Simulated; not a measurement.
# Au2Zr2Sb2, PBE: a self-consistent calculation at fixed positions

Program: an electronic-structure code (development build), plane waves with its own PAW datasets. The cell is a known structure type with other elements put in, then strained and with its atoms displaced. It was generated, and needn't be a real material.

## Input

Lengths are in Å, energies in eV and positions fractional. Keys for the starting density, mixing and convergence are left out.

```yaml
crystal:
  lattice:
    - [2.17469, 3.637881, 0.041291]
    - [-2.167684, 3.633836, -0.059023]
    - [0.169636, -0.017312, 7.227075]
  atoms:
    - { symbol: Au, position: [0.348513, 0.332555, 0.239936] }
    - { symbol: Au, position: [0.630905, 0.68439, 0.761749] }
    - { symbol: Zr, position: [0.011021, 0.003232, 0.994633] }
    - { symbol: Zr, position: [0.973982, 0.001244, 0.50158] }
    - { symbol: Sb, position: [0.32689, 0.34648, 0.757664] }
    - { symbol: Sb, position: [0.679596, 0.665268, 0.240036] }
kpoints:
  mp_grid: { grid: [5, 5, 3], shift: [0.0, 0.0, 0.0] }
magnetization:
  spin_polarized: false
scf:
  occupations: { method: tetrahedron }
  lower_state_search: "off"
hamiltonian:
  pseudopotentials: { kind: paw }
  xc: pbe
basis:
  ecutwfc: 420
```

## Result

- Free energy: -47635.0257 eV per cell, -7939.1709 eV per atom (its zero depends on the PAW datasets)
- Valence electrons: 92
- k-points at the start of the run: 38
- Spin: not polarised

Electrons near each atom are the smooth valence density's integral over a sphere (radii in Å: Au 1.40, Zr 1.40, Sb 1.40). The spheres may overlap, only waves up to 11 Å⁻¹ are summed, and the values aren't ionic charges.

| Atom | Electrons |
|---|---|
| Au 1 | 18.37 |
| Au 2 | 18.42 |
| Zr 3 | 10.15 |
| Zr 4 | 10.02 |
| Sb 5 | 13.72 |
| Sb 6 | 13.67 |

Long-wave Fourier components of the smooth valence density, as its integral over the cell times exp(-iG·r), in electrons:

| h k l | d, Å | Re | Im |
|---|---|---|---|
| 0 0 1 | 7.221 | 3.86 | 0.45 |
| 1 0 0 | 3.729 | -12.0 | -0.24 |
| 0 1 0 | 3.723 | -8.80 | 0.86 |
| 1 1 0 | 3.636 | -7.29 | 0.96 |
| 0 0 2 | 3.611 | -32.5 | 0.34 |
| 0 1 -1 | 3.368 | 5.19 | -0.70 |
| 1 0 1 | 3.365 | -3.93 | -2.77 |
| 1 0 -1 | 3.264 | 0.92 | -0.06 |
| 1 1 -1 | 3.254 | -7.76 | -3.32 |
| 0 1 1 | 3.253 | -7.65 | 1.10 |
| 1 1 1 | 3.241 | 5.42 | -0.34 |
| 0 1 -2 | 2.649 | 28.7 | -1.24 |
| 1 0 2 | 2.644 | 29.3 | 1.25 |
| 1 1 -2 | 2.568 | 24.2 | -0.45 |

This state isn't known to be the ground state.
